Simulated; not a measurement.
# Os2LuSi2, LDA: a self-consistent calculation at fixed positions

Program: an electronic-structure code (development build), plane waves with its own PAW datasets. The cell is disordered. It was generated, and needn't be a real material.

## Input

Lengths are in Å, energies in eV and positions fractional. Keys for the starting density, mixing and convergence are left out.

```yaml
crystal:
  lattice:
    - [4.158572, -0.588488, -0.45515]
    - [0.963201, 4.438825, 0.457075]
    - [0.233385, 0.36354, 4.705512]
  atoms:
    - { symbol: Os, position: [0.819458, 0.364086, 0.406571] }
    - { symbol: Os, position: [0.356984, 0.060448, 0.58024] }
    - { symbol: Lu, position: [0.90802, 0.696479, 0.856899] }
    - { symbol: Si, position: [0.420519, 0.297312, 0.025618] }
    - { symbol: Si, position: [0.426676, 0.796864, 0.18202] }
kpoints:
  mp_grid: { grid: [4, 4, 4], shift: [0.0, 0.5, 0.5] }
magnetization:
  spin_polarized: false
scf:
  occupations: { method: fermi_dirac }
  lower_state_search: "off"
hamiltonian:
  pseudopotentials: { kind: paw }
  xc: lda
basis:
  ecutwfc: 420
```

## Result

- Free energy: -37945.1387 eV per cell, -7589.0277 eV per atom (its zero depends on the PAW datasets)
- Energy extrapolated to zero smearing: -37945.0688 eV per cell
- Valence electrons: 65
- k-points at the start of the run: 32
- Spin: not polarised

Electrons near each atom are the smooth valence density's integral over a sphere (radii in Å: Os 1.40, Lu 1.40, Si 1.40). The spheres may overlap, only waves up to 11 Å⁻¹ are summed, and the values aren't ionic charges.

| Atom | Electrons |
|---|---|
| Os 1 | 14.93 |
| Os 2 | 14.99 |
| Lu 3 | 23.22 |
| Si 4 | 3.71 |
| Si 5 | 3.77 |

Long-wave Fourier components of the smooth valence density, as its integral over the cell times exp(-iG·r), in electrons:

| h k l | d, Å | Re | Im |
|---|---|---|---|
| 0 0 1 | 4.628 | -5.02 | 12.9 |
| 0 1 0 | 4.473 | -3.53 | 5.78 |
| 1 0 0 | 4.202 | 10.9 | 10.6 |
| 0 1 1 | 3.574 | -22.3 | 23.7 |
| 1 0 -1 | 3.247 | 9.28 | -3.25 |
| 1 1 0 | 3.186 | -18.6 | -2.76 |
| 1 0 1 | 2.991 | 9.64 | 11.9 |
| 1 -1 0 | 2.953 | -7.06 | -27.6 |
| 0 1 -1 | 2.949 | 7.90 | 15.3 |
| 1 -1 -1 | 2.726 | -3.92 | -8.00 |
| 1 1 1 | 2.718 | -15.2 | 0.86 |
| 1 1 -1 | 2.539 | 5.25 | 29.5 |
| 0 0 2 | 2.314 | 2.85 | 14.0 |
| 1 -1 1 | 2.305 | 21.9 | 3.61 |

This state isn't known to be the ground state.
